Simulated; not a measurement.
# BaGd2CoO5, r2SCAN: a self-consistent calculation at fixed positions

Program: an electronic-structure code (development build), plane waves with its own PAW datasets. The cell is strained, with displaced atoms. It was generated, and needn't be a real material.

## Input

Lengths are in Å, energies in eV and positions fractional. Keys for the starting density, mixing and convergence are left out.

```yaml
crystal:
  lattice:
    - [0.074258, 5.864619, -0.11203]
    - [3.806199, 0.047774, 0.015397]
    - [1.916499, 3.067271, -5.767851]
  atoms:
    - { symbol: Ba, position: [0.955447, 0.057378, 0.02104] }
    - { symbol: Gd, position: [0.692047, 0.227151, 0.601966] }
    - { symbol: Gd, position: [0.312596, 0.76007, 0.389853] }
    - { symbol: Co, position: [0.479387, 0.497264, 0.993634] }
    - { symbol: O, position: [0.489507, 0.949061, 0.99166] }
    - { symbol: O, position: [0.069803, 0.34348, 0.295274] }
    - { symbol: O, position: [0.604032, 0.33605, 0.31988] }
    - { symbol: O, position: [0.878037, 0.657147, 0.704098] }
    - { symbol: O, position: [0.395261, 0.68057, 0.721513] }
kpoints:
  mp_grid: { grid: [4, 5, 3], shift: [0.0, 0.5, 0.0] }
magnetization:
  spin_polarized: false
scf:
  occupations: { method: fermi_dirac }
  lower_state_search: standard
hamiltonian:
  pseudopotentials: { kind: paw }
  xc: r2scan
basis:
  ecutwfc: 500
```

## Result

- Free energy: -32625.5500 eV per cell, -3625.0611 eV per atom (its zero depends on the PAW datasets)
- Energy extrapolated to zero smearing: -32625.3565 eV per cell
- Valence electrons: 93
- k-points at the start of the run: 31
- Spin: not polarised

Electrons near each atom are the smooth valence density's integral over a sphere (radii in Å: Ba 1.40, Gd 1.40, Co 1.39, O 0.95). The spheres may overlap, only waves up to 11 Å⁻¹ are summed, and the values aren't ionic charges.

| Atom | Electrons |
|---|---|
| Ba 1 | 7.39 |
| Gd 2 | 16.08 |
| Gd 3 | 15.88 |
| Co 4 | 17.17 |
| O 5 | 5.86 |
| O 6 | 5.67 |
| O 7 | 5.71 |
| O 8 | 5.66 |
| O 9 | 5.65 |

Long-wave Fourier components of the smooth valence density, as its integral over the cell times exp(-iG·r), in electrons:

| h k l | d, Å | Re | Im |
|---|---|---|---|
| 0 0 1 | 5.716 | -2.18 | -0.17 |
| 1 0 1 | 5.299 | -21.5 | -4.95 |
| 1 0 0 | 5.135 | -24.5 | 1.16 |
| 0 1 0 | 3.620 | -12.3 | 0.08 |
| 0 1 1 | 3.601 | -5.39 | 0.99 |
| 1 0 2 | 3.253 | 4.00 | -4.07 |
| 1 1 1 | 3.229 | -9.64 | -1.92 |
| 1 -1 0 | 3.155 | -11.4 | 5.90 |
| 1 0 -1 | 3.140 | 4.72 | -0.45 |
| 2 0 1 | 2.930 | 22.3 | 3.92 |
| 0 0 2 | 2.858 | 9.86 | 2.72 |
| 1 1 2 | 2.828 | 24.3 | 4.71 |
| 1 -1 1 | 2.796 | 29.1 | 5.60 |
| 1 1 0 | 2.795 | 28.4 | -1.34 |

This state isn't known to be the ground state.
